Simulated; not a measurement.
# PtK2Br6, a composed functional: a self-consistent calculation at fixed positions

Program: an electronic-structure code (development build), plane waves with its own PAW datasets. The cell matches entry 5910135 of the Crystallography Open Database, at 1.027 times its volume per atom.

## Input

Lengths are in Å, energies in eV and positions fractional. Keys for the starting density, mixing and convergence are left out.

```yaml
crystal:
  lattice:
    - [0.0, 5.221449, 5.221449]
    - [5.221449, 0.0, 5.221449]
    - [5.221449, 5.221449, 0.0]
  atoms:
    - { symbol: Pt, position: [0.0, 0.0, 0.0] }
    - { symbol: K, position: [0.25, 0.25, 0.25] }
    - { symbol: K, position: [0.75, 0.75, 0.75] }
    - { symbol: Br, position: [0.76, 0.24, 0.24] }
    - { symbol: Br, position: [0.24, 0.76, 0.24] }
    - { symbol: Br, position: [0.24, 0.76, 0.76] }
    - { symbol: Br, position: [0.76, 0.24, 0.76] }
    - { symbol: Br, position: [0.24, 0.24, 0.76] }
    - { symbol: Br, position: [0.76, 0.76, 0.24] }
kpoints:
  mp_grid: { grid: [3, 3, 3], shift: [0.0, 0.0, 0.0] }
magnetization:
  spin_polarized: false
scf:
  occupations: { method: methfessel_paxton, width: 0.0972 }
  lower_state_search: "off"
hamiltonian:
  pseudopotentials: { kind: paw }
  xc: { exchange: { b88: 0.38, pbe: 0.62 }, correlation: lda }
basis:
  ecutwfc: 420
```

## Result

- Free energy: -32723.1973 eV per cell, -3635.9108 eV per atom (its zero depends on the PAW datasets)
- Energy extrapolated to zero smearing: -32723.1973 eV per cell
- Valence electrons: 78
- k-points at the start of the run: 4
- Spin: not polarised

Electrons near each atom are the smooth valence density's integral over a sphere (radii in Å: Pt 1.40, K 1.40, Br 1.40). The spheres may overlap, only waves up to 11 Å⁻¹ are summed, and the values aren't ionic charges.

| Atom | Electrons |
|---|---|
| Pt 1 | 16.97 |
| K 2 | 7.78 |
| K 3 | 7.78 |
| Br 4 | 6.10 |
| Br 5 | 6.10 |
| Br 6 | 6.10 |
| Br 7 | 6.10 |
| Br 8 | 6.10 |
| Br 9 | 6.10 |

Long-wave Fourier components of the smooth valence density, as its integral over the cell times exp(-iG·r), in electrons:

| h k l | d, Å | Re | Im |
|---|---|---|---|
| 0 0 1 | 6.029 | 17.7 | 0.00 |
| 0 1 0 | 6.029 | 17.7 | 0.00 |
| 1 0 0 | 6.029 | 17.7 | 0.00 |
| 1 1 1 | 6.029 | 17.7 | 0.00 |
| 0 1 1 | 5.221 | 11.3 | 0.00 |
| 1 0 1 | 5.221 | 11.3 | 0.00 |
| 1 1 0 | 5.221 | 11.3 | 0.00 |
| 1 2 1 | 3.692 | 16.4 | 0.00 |
| 2 1 1 | 3.692 | 16.4 | 0.00 |
| 0 1 -1 | 3.692 | 16.4 | 0.00 |
| 1 0 -1 | 3.692 | 16.4 | 0.00 |
| 1 1 2 | 3.692 | 16.4 | 0.00 |
| 1 -1 0 | 3.692 | 16.4 | 0.00 |
| 0 1 2 | 3.149 | 10.9 | 0.00 |

This state isn't known to be the ground state.
